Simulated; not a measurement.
# Rh6B4Nd2, PBE: a self-consistent calculation at fixed positions

Program: an electronic-structure code (development build), plane waves with its own PAW datasets. The cell matches entry 1510784 of the Crystallography Open Database, at 0.992 times its volume per atom.

## Input

Lengths are in Å, energies in eV and positions fractional. Keys for the starting density, mixing and convergence are left out.

```yaml
crystal:
  lattice:
    - [2.71387798, 4.70057827, 0.0]
    - [8.14163395, -4.70057827, 0.0]
    - [0.0, 0.0, 3.10926752]
  atoms:
    - { symbol: Rh, position: [0.25, 0.25, 0.5], spin: 1.0 }
    - { symbol: Rh, position: [0.75, 0.75, 0.5], spin: 1.0 }
    - { symbol: Rh, position: [0.0, 0.5, 0.5], spin: 1.0 }
    - { symbol: Rh, position: [0.5, 0.0, 0.5], spin: 1.0 }
    - { symbol: Rh, position: [0.25, 0.75, 0.5], spin: 1.0 }
    - { symbol: Rh, position: [0.75, 0.25, 0.5], spin: 1.0 }
    - { symbol: B, position: [0.0, 0.3333, 0.0] }
    - { symbol: B, position: [0.5, 0.8333, 0.0] }
    - { symbol: B, position: [0.49995, 0.16665, 0.0] }
    - { symbol: B, position: [0.99995, 0.66665, 0.0] }
    - { symbol: Nd, position: [0.0, 0.0, 0.0], spin: 3.0 }
    - { symbol: Nd, position: [0.5, 0.5, 0.0], spin: 3.0 }
kpoints:
  mp_grid: { grid: [4, 2, 6], shift: [0.0, 0.5, 0.5] }
magnetization:
  spin_polarized: true
scf:
  occupations: { method: gaussian, width: 0.0255 }
hamiltonian:
  pseudopotentials: { kind: paw }
  xc: pbe
basis:
  ecutwfc: 420
```

## Result

- Free energy: -53710.7430 eV per cell, -4475.8953 eV per atom (its zero depends on the PAW datasets)
- Energy extrapolated to zero smearing: -53710.7412 eV per cell
- Valence electrons: 142
- k-points at the start of the run: 24 (the crystal's symmetry wasn't imposed)
- Spin: collinear
- Total spin moment of the cell: about 6.3 μB

Electrons near each atom are the smooth valence density's integral over a sphere (radii in Å: Rh 1.40, B 1.15, Nd 1.40). The spheres may overlap, only waves up to 11 Å⁻¹ are summed, and the values aren't ionic charges. The spin moments are the program's own, from other spheres that don't overlap.

| Atom | Electrons | Spin moment, μB |
|---|---|---|
| Rh 1 | 16.65 | -0.03 |
| Rh 2 | 16.65 | -0.03 |
| Rh 3 | 16.65 | -0.04 |
| Rh 4 | 16.65 | -0.04 |
| Rh 5 | 16.65 | -0.01 |
| Rh 6 | 16.65 | -0.01 |
| B 7 | 3.02 | 0.00 |
| B 8 | 3.02 | 0.00 |
| B 9 | 3.02 | 0.00 |
| B 10 | 3.02 | 0.00 |
| Nd 11 | 11.67 | 3.15 |
| Nd 12 | 11.67 | 3.15 |

Long-wave Fourier components of the smooth valence density, as its integral over the cell times exp(-iG·r), in electrons:

| h k l | d, Å | Re | Im |
|---|---|---|---|
| 1 -1 0 | 4.701 | -12.3 | 0.00 |
| 0 2 0 | 4.701 | -12.3 | 0.00 |
| 1 1 0 | 4.701 | -12.3 | 0.00 |
| 0 0 1 | 3.109 | -46.6 | 0.00 |
| 1 -3 0 | 2.714 | -3.90 | 0.00 |
| 2 0 0 | 2.714 | -3.93 | 0.00 |
| 1 3 0 | 2.714 | -3.91 | 0.00 |
| 1 -1 1 | 2.593 | 27.2 | 0.00 |
| 1 -1 -1 | 2.593 | 27.2 | 0.00 |
| 0 2 1 | 2.593 | 27.2 | 0.00 |
| 0 2 -1 | 2.593 | 27.2 | 0.00 |
| 1 1 1 | 2.593 | 27.2 | 0.00 |
| 1 1 -1 | 2.593 | 27.2 | 0.00 |
| 2 -2 0 | 2.350 | 57.1 | 0.00 |

This state isn't known to be the ground state. An open f shell has many self-consistent states, and a run often ends in a higher one.
